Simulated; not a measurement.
# Ag2Ce2, r2SCAN: a self-consistent calculation at fixed positions

Program: an electronic-structure code (development build), plane waves with its own PAW datasets. The cell matches entry 9008797 of the Crystallography Open Database, at 1.030 times its volume per atom.

## Input

Lengths are in Å, energies in eV and positions fractional. Keys for the starting density, mixing and convergence are left out.

```yaml
crystal:
  lattice:
    - [7.53507782, 0.0, 0.0]
    - [0.0, 3.76753891, 0.0]
    - [0.0, 0.0, 3.76753891]
  atoms:
    - { symbol: Ag, position: [0.0, 0.0, 0.0], spin: 0.0 }
    - { symbol: Ag, position: [0.5, 0.0, 0.0], spin: 0.0 }
    - { symbol: Ce, position: [0.25, 0.5, 0.5], spin: 1.0 }
    - { symbol: Ce, position: [0.75, 0.5, 0.5], spin: 1.0 }
kpoints:
  mp_grid: { grid: [3, 5, 5], shift: [0.5, 0.0, 0.0] }
magnetization:
  spin_polarized: true
scf:
  occupations: { method: fermi_dirac }
hamiltonian:
  pseudopotentials: { kind: paw }
  xc: r2scan
basis:
  ecutwfc: 500
```

## Result

- Free energy: -28388.0270 eV per cell, -7097.0068 eV per atom (its zero depends on the PAW datasets)
- Energy extrapolated to zero smearing: -28387.9478 eV per cell
- Valence electrons: 62
- k-points at the start of the run: 38 (the crystal's symmetry wasn't imposed)
- Spin: collinear
- Total spin moment of the cell: about 2.6 μB

Electrons near each atom are the smooth valence density's integral over a sphere (radii in Å: Ag 1.40, Ce 1.40). The spheres may overlap, only waves up to 11 Å⁻¹ are summed, and the values aren't ionic charges. The spin moments are the program's own, from other spheres that don't overlap.

| Atom | Electrons | Spin moment, μB |
|---|---|---|
| Ag 1 | 18.13 | 0.02 |
| Ag 2 | 18.13 | 0.02 |
| Ce 3 | 9.29 | 1.14 |
| Ce 4 | 9.29 | 1.14 |

Long-wave Fourier components of the smooth valence density, as its integral over the cell times exp(-iG·r), in electrons:

| h k l | d, Å | Re | Im |
|---|---|---|---|
| 0 0 1 | 3.768 | 16.6 | 0.00 |
| 0 1 0 | 3.768 | 16.6 | 0.00 |
| 2 0 0 | 3.768 | 16.6 | 0.00 |
| 0 1 1 | 2.664 | 30.2 | 0.00 |
| 0 1 -1 | 2.664 | 30.2 | 0.00 |
| 2 0 1 | 2.664 | 30.2 | 0.00 |
| 2 0 -1 | 2.664 | 30.2 | 0.00 |
| 2 1 0 | 2.664 | 30.2 | 0.00 |
| 2 -1 0 | 2.664 | 30.2 | 0.00 |
| 2 1 1 | 2.175 | 13.9 | 0.00 |
| 2 1 -1 | 2.175 | 13.9 | 0.00 |
| 2 -1 1 | 2.175 | 13.9 | 0.00 |
| 2 -1 -1 | 2.175 | 13.9 | 0.00 |
| 3 0 1 | 2.090 | 0.00 | 0.02 |

This state isn't known to be the ground state. An open f shell has many self-consistent states, and a run often ends in a higher one.
